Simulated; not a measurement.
# Ni2F4, PBE0: a self-consistent calculation at fixed positions

Program: an electronic-structure code (development build), plane waves with its own PAW datasets. The cell matches entry 9007538 of the Crystallography Open Database, at 1.036 times its volume per atom.

## Input

Lengths are in Å, energies in eV and positions fractional. Keys for the starting density, mixing and convergence are left out.

```yaml
crystal:
  lattice:
    - [4.70520331, 0.0, 0.0]
    - [0.0, 4.70520331, 0.0]
    - [0.0, 0.0, 3.1205441]
  atoms:
    - { symbol: Ni, position: [0.0, 0.0, 0.0], spin: 2.0 }
    - { symbol: Ni, position: [0.5, 0.5, 0.5], spin: -2.0 }
    - { symbol: F, position: [0.3012, 0.3012, 0.0] }
    - { symbol: F, position: [0.1988, 0.8012, 0.5] }
    - { symbol: F, position: [0.6988, 0.6988, 0.0] }
    - { symbol: F, position: [0.8012, 0.1988, 0.5] }
kpoints:
  mp_grid: { grid: [4, 4, 6], shift: [0, 0, 0] }
magnetization:
  spin_polarized: true
scf:
  occupations: { method: fermi_dirac }
hamiltonian:
  pseudopotentials: { kind: paw }
  xc: pbe0
basis:
  ecutwfc: 420
```

## Result

- Free energy: -14911.9388 eV per cell, -2485.3231 eV per atom (its zero depends on the PAW datasets)
- Energy extrapolated to zero smearing: -14911.9388 eV per cell
- Valence electrons: 64
- k-points at the start of the run: 28
- Spin: collinear
- Total spin moment of the cell: about 0.0 μB

Electrons near each atom are the smooth valence density's integral over a sphere (radii in Å: Ni 1.38, F 0.96). The spheres may overlap, only waves up to 11 Å⁻¹ are summed, and the values aren't ionic charges. The spin moments are the program's own, from other spheres that don't overlap.

| Atom | Electrons | Spin moment, μB |
|---|---|---|
| Ni 1 | 17.43 | 1.76 |
| Ni 2 | 17.43 | -1.76 |
| F 3 | 6.77 | -0.03 |
| F 4 | 6.77 | 0.03 |
| F 5 | 6.77 | -0.03 |
| F 6 | 6.77 | 0.03 |

Long-wave Fourier components of the smooth valence density, as its integral over the cell times exp(-iG·r), in electrons:

| h k l | d, Å | Re | Im |
|---|---|---|---|
| 1 1 0 | 3.327 | 30.2 | 0.00 |
| 1 -1 0 | 3.327 | 30.2 | 0.00 |
| 0 1 1 | 2.601 | 18.6 | 0.00 |
| 0 1 -1 | 2.601 | 18.6 | 0.00 |
| 1 0 1 | 2.601 | 18.6 | 0.00 |
| 1 0 -1 | 2.601 | 18.6 | 0.00 |
| 0 2 0 | 2.353 | 8.67 | 0.00 |
| 2 0 0 | 2.353 | 8.67 | 0.00 |
| 1 1 1 | 2.276 | -16.4 | 0.00 |
| 1 1 -1 | 2.276 | -16.4 | 0.00 |
| 1 -1 1 | 2.276 | 16.4 | 0.00 |
| 1 -1 -1 | 2.276 | 16.4 | 0.00 |
| 1 2 0 | 2.104 | 9.62 | 0.00 |
| 1 -2 0 | 2.104 | -9.62 | 0.00 |

This state isn't known to be the ground state.
